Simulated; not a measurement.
# Be4C2, PBE: a self-consistent calculation at fixed positions

Program: an electronic-structure code (development build), plane waves with its own PAW datasets. The cell is strained, with displaced atoms. It was generated, and needn't be a real material.

## Input

Lengths are in Å, energies in eV and positions fractional. Keys for the starting density, mixing and convergence are left out.

```yaml
crystal:
  lattice:
    - [-4.274124, 2.245292, 2.276076]
    - [2.099328, 0.046867, 2.15374]
    - [2.149025, 2.272049, -0.002831]
  atoms:
    - { symbol: Be, position: [0.115595, 0.346954, 0.366006] }
    - { symbol: Be, position: [0.623123, 0.834468, 0.914519] }
    - { symbol: Be, position: [0.39254, 0.164961, 0.102043] }
    - { symbol: Be, position: [0.886067, 0.638762, 0.600234] }
    - { symbol: C, position: [0.980409, 0.021517, 0.990117] }
    - { symbol: C, position: [0.472053, 0.473025, 0.529779] }
kpoints:
  mp_grid: { grid: [4, 7, 7], shift: [0.5, 0.5, 0.5] }
magnetization:
  spin_polarized: false
scf:
  occupations: { method: fermi_dirac }
  lower_state_search: "off"
hamiltonian:
  pseudopotentials: { kind: paw }
  xc: pbe
basis:
  ecutwfc: 420
```

## Result

- Free energy: -873.4803 eV per cell, -145.5801 eV per atom (its zero depends on the PAW datasets)
- Energy extrapolated to zero smearing: -873.4801 eV per cell
- Valence electrons: 16
- k-points at the start of the run: 98
- Spin: not polarised

Electrons near each atom are the smooth valence density's integral over a sphere (radii in Å: Be 1.31, C 1.06). The spheres may overlap, only waves up to 11 Å⁻¹ are summed, and the values aren't ionic charges.

| Atom | Electrons |
|---|---|
| Be 1 | 3.06 |
| Be 2 | 2.99 |
| Be 3 | 3.16 |
| Be 4 | 3.08 |
| C 5 | 4.14 |
| C 6 | 4.13 |

Long-wave Fourier components of the smooth valence density, as its integral over the cell times exp(-iG·r), in electrons:

| h k l | d, Å | Re | Im |
|---|---|---|---|
| 1 0 0 | 5.116 | 0.03 | -0.10 |
| 0 0 1 | 2.696 | 0.13 | 0.45 |
| 0 1 0 | 2.592 | -0.07 | -0.69 |
| 1 -1 -1 | 2.584 | -0.01 | 0.12 |
| 2 0 0 | 2.558 | 4.17 | 1.25 |
| 1 0 -1 | 2.544 | 3.64 | 0.92 |
| 0 1 1 | 2.536 | 3.97 | -0.21 |
| 1 -1 0 | 2.466 | 3.98 | 0.53 |
| 1 0 1 | 2.253 | 2.40 | 0.30 |
| 1 1 0 | 2.184 | 2.28 | 0.55 |
| 2 -1 -1 | 2.130 | 2.07 | 1.16 |
| 1 1 1 | 2.051 | 0.01 | -0.11 |
| 2 0 -1 | 2.009 | 0.24 | -0.45 |
| 2 -1 0 | 1.975 | -0.11 | 0.26 |

This state isn't known to be the ground state.
